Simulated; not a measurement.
# Pd4As8, LDA: a self-consistent calculation at fixed positions

Program: an electronic-structure code (development build), plane waves with its own PAW datasets. The cell is disordered. It was generated, and needn't be a real material.

## Input

Lengths are in Å, energies in eV and positions fractional. Keys for the starting density, mixing and convergence are left out.

```yaml
crystal:
  lattice:
    - [5.734431, 0.477878, -1.238325]
    - [-0.068369, 6.29661, 0.456628]
    - [0.564861, 0.252842, 5.952048]
  atoms:
    - { symbol: Pd, position: [0.499978, 0.997009, 0.987568] }
    - { symbol: Pd, position: [0.035641, 0.623618, 0.409322] }
    - { symbol: Pd, position: [0.810627, 0.865352, 0.699323] }
    - { symbol: Pd, position: [0.500968, 0.705706, 0.379655] }
    - { symbol: As, position: [0.922288, 0.217876, 0.405755] }
    - { symbol: As, position: [0.136659, 0.622265, 0.980715] }
    - { symbol: As, position: [0.783677, 0.398233, 0.851978] }
    - { symbol: As, position: [0.492826, 0.377535, 0.138183] }
    - { symbol: As, position: [0.990811, 0.977777, 0.100374] }
    - { symbol: As, position: [0.532893, 0.220257, 0.555703] }
    - { symbol: As, position: [0.186458, 0.302816, 0.758162] }
    - { symbol: As, position: [0.235959, 0.940699, 0.606357] }
kpoints:
  mp_grid: { grid: [3, 3, 3], shift: [0.5, 0.5, 0.0] }
magnetization:
  spin_polarized: false
scf:
  occupations: { method: gaussian, width: 0.0461 }
  lower_state_search: "off"
hamiltonian:
  pseudopotentials: { kind: paw }
  xc: lda
basis:
  ecutwfc: 420
```

## Result

- Free energy: -65564.3363 eV per cell, -5463.6947 eV per atom (its zero depends on the PAW datasets)
- Energy extrapolated to zero smearing: -65564.3298 eV per cell
- Valence electrons: 192
- k-points at the start of the run: 14
- Spin: not polarised

Electrons near each atom are the smooth valence density's integral over a sphere (radii in Å: Pd 1.40, As 1.40). The spheres may overlap, only waves up to 11 Å⁻¹ are summed, and the values aren't ionic charges.

| Atom | Electrons |
|---|---|
| Pd 1 | 17.22 |
| Pd 2 | 17.24 |
| Pd 3 | 17.29 |
| Pd 4 | 17.15 |
| As 5 | 14.13 |
| As 6 | 14.10 |
| As 7 | 14.01 |
| As 8 | 14.10 |
| As 9 | 13.96 |
| As 10 | 14.20 |
| As 11 | 14.25 |
| As 12 | 14.14 |

Long-wave Fourier components of the smooth valence density, as the integral over the cell of the density times exp(-iG·r), in electrons:

| h k l | d, Å | Re | Im |
|---|---|---|---|
| 0 1 0 | 6.258 | 7.44 | -0.98 |
| 0 0 1 | 5.902 | -6.93 | 9.68 |
| 1 0 0 | 5.834 | 6.01 | -2.00 |
| 0 1 1 | 4.577 | 9.93 | 6.95 |
| 1 0 -1 | 4.426 | -2.61 | -8.31 |
| 1 1 0 | 4.422 | 2.18 | 14.3 |
| 1 -1 0 | 4.128 | -11.3 | -7.37 |
| 0 1 -1 | 4.057 | -10.5 | -16.1 |
| 1 0 1 | 3.919 | -5.99 | 5.00 |
| 1 -1 -1 | 3.680 | -11.5 | -3.92 |
| 1 1 -1 | 3.550 | 0.04 | 37.6 |
| 1 1 1 | 3.527 | -2.61 | -13.1 |
| 1 -1 1 | 3.147 | 6.15 | -3.75 |
| 0 2 0 | 3.129 | -5.47 | 12.1 |

This state isn't known to be the ground state.
